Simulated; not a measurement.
# S2CrTl, a composed functional: a self-consistent calculation at fixed positions

Program: an electronic-structure code (development build), plane waves with its own PAW datasets. The cell is a known structure type with other elements put in, then strained and with its atoms displaced. It was generated, and needn't be a real material.

## Input

Lengths are in Å, energies in eV and positions fractional. Keys for the starting density, mixing and convergence are left out.

```yaml
crystal:
  lattice:
    - [1.899583, 3.170184, 0.061828]
    - [-1.84754, 3.140137, -0.016625]
    - [-1.723574, 1.083702, 6.73876]
  atoms:
    - { symbol: S, position: [0.227204, 0.504265, 0.761634] }
    - { symbol: Cr, position: [0.886548, 0.27405, 0.583167], spin: 3.0 }
    - { symbol: S, position: [0.101153, 0.738526, 0.388199] }
    - { symbol: Tl, position: [0.988786, 0.022874, 0.00284] }
kpoints:
  mp_grid: { grid: [3, 4, 2], shift: [0, 0, 0] }
magnetization:
  spin_polarized: true
scf:
  occupations: { method: fermi_dirac }
  lower_state_search: full
hamiltonian:
  pseudopotentials: { kind: paw }
  xc: { preset: r2scan0, exx: 0.229 }
basis:
  ecutwfc: 500
```

## Result

The hybrid ran on the mesh above. Its free energy and density were then corrected to a 6×6×3 mesh, by adding the change that an r2SCAN run showed between the two meshes.

- Free energy: -16649.1288 eV per cell, -4162.2822 eV per atom (its zero depends on the PAW datasets)
- Valence electrons: 39
- Spin: collinear
- Total spin moment of the cell: about 3.5 μB

Electrons near each atom are the smooth valence density's integral over a sphere (radii in Å: S 1.32, Cr 1.40, Tl 1.40). The spheres may overlap, only waves up to 11 Å⁻¹ are summed, and the values aren't ionic charges. The spin moments are the program's own, from other spheres that don't overlap.

| Atom | Electrons | Spin moment, μB |
|---|---|---|
| S 1 | 5.60 | -0.08 |
| Cr 2 | 13.34 | 3.26 |
| S 3 | 5.43 | -0.17 |
| Tl 4 | 11.39 | -0.03 |

Long-wave Fourier components of the smooth valence density, as its integral over the cell times exp(-iG·r), in electrons:

| h k l | d, Å | Re | Im |
|---|---|---|---|
| 0 0 1 | 6.766 | -3.39 | 7.87 |
| 0 0 2 | 3.383 | 10.2 | -5.30 |
| 1 0 0 | 3.224 | 17.7 | 2.25 |
| 0 1 1 | 3.145 | 14.9 | 1.49 |
| 1 1 0 | 3.111 | 13.4 | -3.50 |
| 0 1 0 | 3.075 | 2.67 | -7.67 |
| 1 0 -1 | 3.051 | 0.64 | -6.30 |
| 1 1 1 | 3.024 | 4.34 | 6.08 |
| 1 0 1 | 2.787 | -2.34 | -1.29 |
| 0 1 2 | 2.671 | -2.09 | -4.45 |
| 1 1 -1 | 2.663 | -1.53 | 3.56 |
| 0 1 -1 | 2.548 | 1.41 | 7.43 |
| 1 1 2 | 2.507 | 0.26 | -8.50 |
| 1 0 -2 | 2.482 | 2.70 | 8.79 |

This state isn't known to be the ground state. A hybrid can settle in a wrong state on a partly filled d or f shell, so these values are doubtful.
